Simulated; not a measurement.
# F16Bi8, a composed functional: a self-consistent calculation at fixed positions

Program: an electronic-structure code (development build), plane waves with its own PAW datasets. The cell is a slab in vacuum. It was generated, and needn't be a real material.

## Input

Lengths are in Å, energies in eV and positions fractional. Keys for the starting density, mixing and convergence are left out.

```yaml
crystal:
  lattice:
    - [4.039967, 0.0, 0.0]
    - [1.988999, -7.315582, 0.0]
    - [0.0, 0.0, 32.02505495]
  atoms:
    - { symbol: F, position: [0.445368, 0.087353, 0.3325366] }
    - { symbol: F, position: [0.355158, 0.274553, 0.44785847] }
    - { symbol: F, position: [0.250846, 0.40905, 0.57009584] }
    - { symbol: F, position: [0.207166, 0.550435, 0.70601805] }
    - { symbol: F, position: [0.999573, 0.01796, 0.26541719] }
    - { symbol: F, position: [0.877285, 0.12619, 0.38161327] }
    - { symbol: F, position: [0.885053, 0.293033, 0.50735043] }
    - { symbol: F, position: [0.673256, 0.453105, 0.63947243] }
    - { symbol: F, position: [0.27998, 0.45588, 0.35720833] }
    - { symbol: F, position: [0.194644, 0.650811, 0.49868502] }
    - { symbol: F, position: [0.10648, 0.79919, 0.61643656] }
    - { symbol: F, position: [0.963568, 0.986727, 0.73458281] }
    - { symbol: F, position: [0.643023, 0.68465, 0.29539049] }
    - { symbol: F, position: [0.508392, 0.847566, 0.41075548] }
    - { symbol: F, position: [0.462335, 0.989699, 0.54218162] }
    - { symbol: F, position: [0.466163, 0.191123, 0.65549849] }
    - { symbol: Bi, position: [0.061023, 0.792245, 0.34155579] }
    - { symbol: Bi, position: [0.951674, 0.96434, 0.47000477] }
    - { symbol: Bi, position: [0.838519, 0.217604, 0.58639674] }
    - { symbol: Bi, position: [0.820631, 0.288865, 0.72171445] }
    - { symbol: Bi, position: [0.722251, 0.363182, 0.30660837] }
    - { symbol: Bi, position: [0.683955, 0.49344, 0.4275834] }
    - { symbol: Bi, position: [0.603219, 0.671409, 0.56245815] }
    - { symbol: Bi, position: [0.600655, 0.764298, 0.67415962] }
kpoints:
  mp_grid: { grid: [5, 3, 1], shift: [0.5, 0.0, 0.0] }
magnetization:
  spin_polarized: false
scf:
  occupations: { method: fermi_dirac }
  lower_state_search: "off"
hamiltonian:
  pseudopotentials: { kind: paw }
  xc:
    exchange: { pbe: { weight: 1.0, kappa: 0.608, mu: 0.1423 } }
    correlation: pbesol
efield:
  axis: 3
  dipole_correction: true
basis:
  ecutwfc: 420
```

## Result

- Free energy: -110993.8441 eV per cell, -4624.7435 eV per atom (its zero depends on the PAW datasets)
- Energy extrapolated to zero smearing: -110993.6078 eV per cell
- Valence electrons: 232
- k-points at the start of the run: 8
- Spin: not polarised

Electrons near each atom are the smooth valence density's integral over a sphere (radii in Å: F 0.96, Bi 1.40). The spheres may overlap, only waves up to 11 Å⁻¹ are summed, and the values aren't ionic charges.

| Atom | Electrons |
|---|---|
| F 1 | 6.54 |
| F 2 | 6.56 |
| F 3 | 6.60 |
| F 4 | 6.57 |
| F 5 | 6.51 |
| F 6 | 6.54 |
| F 7 | 6.56 |
| F 8 | 6.60 |
| F 9 | 6.60 |
| F 10 | 6.57 |
| F 11 | 6.57 |
| F 12 | 6.60 |
| F 13 | 6.59 |
| F 14 | 6.55 |
| F 15 | 6.59 |
| F 16 | 6.56 |
| Bi 17 | 12.29 |
| Bi 18 | 12.34 |
| Bi 19 | 12.36 |
| Bi 20 | 12.46 |
| Bi 21 | 12.37 |
| Bi 22 | 12.37 |
| Bi 23 | 12.42 |
| Bi 24 | 12.38 |

Long-wave Fourier components of the smooth valence density, as its integral over the cell times exp(-iG·r), in electrons:

| h k l | d, Å | Re | Im |
|---|---|---|---|
| 0 0 1 | 32.025 | -148 | 4.16 |
| 0 0 2 | 16.012 | 0.29 | 0.17 |
| 0 0 3 | 10.675 | 52.8 | -2.04 |
| 0 0 4 | 8.006 | -4.72 | -7.78 |
| 0 1 0 | 7.316 | -5.89 | -5.42 |
| 0 1 1 | 7.132 | 10.4 | -4.99 |
| 0 1 -1 | 7.132 | 1.58 | 6.71 |
| 0 1 2 | 6.654 | -1.74 | 9.11 |
| 0 1 -2 | 6.654 | -1.05 | -2.42 |
| 0 0 5 | 6.405 | -29.9 | 14.6 |
| 0 1 3 | 6.035 | -12.1 | 0.01 |
| 0 1 -3 | 6.035 | -4.01 | 4.35 |
| 0 1 4 | 5.401 | 8.98 | -5.85 |
| 0 1 -4 | 5.401 | 9.59 | -7.10 |

This state isn't known to be the ground state.
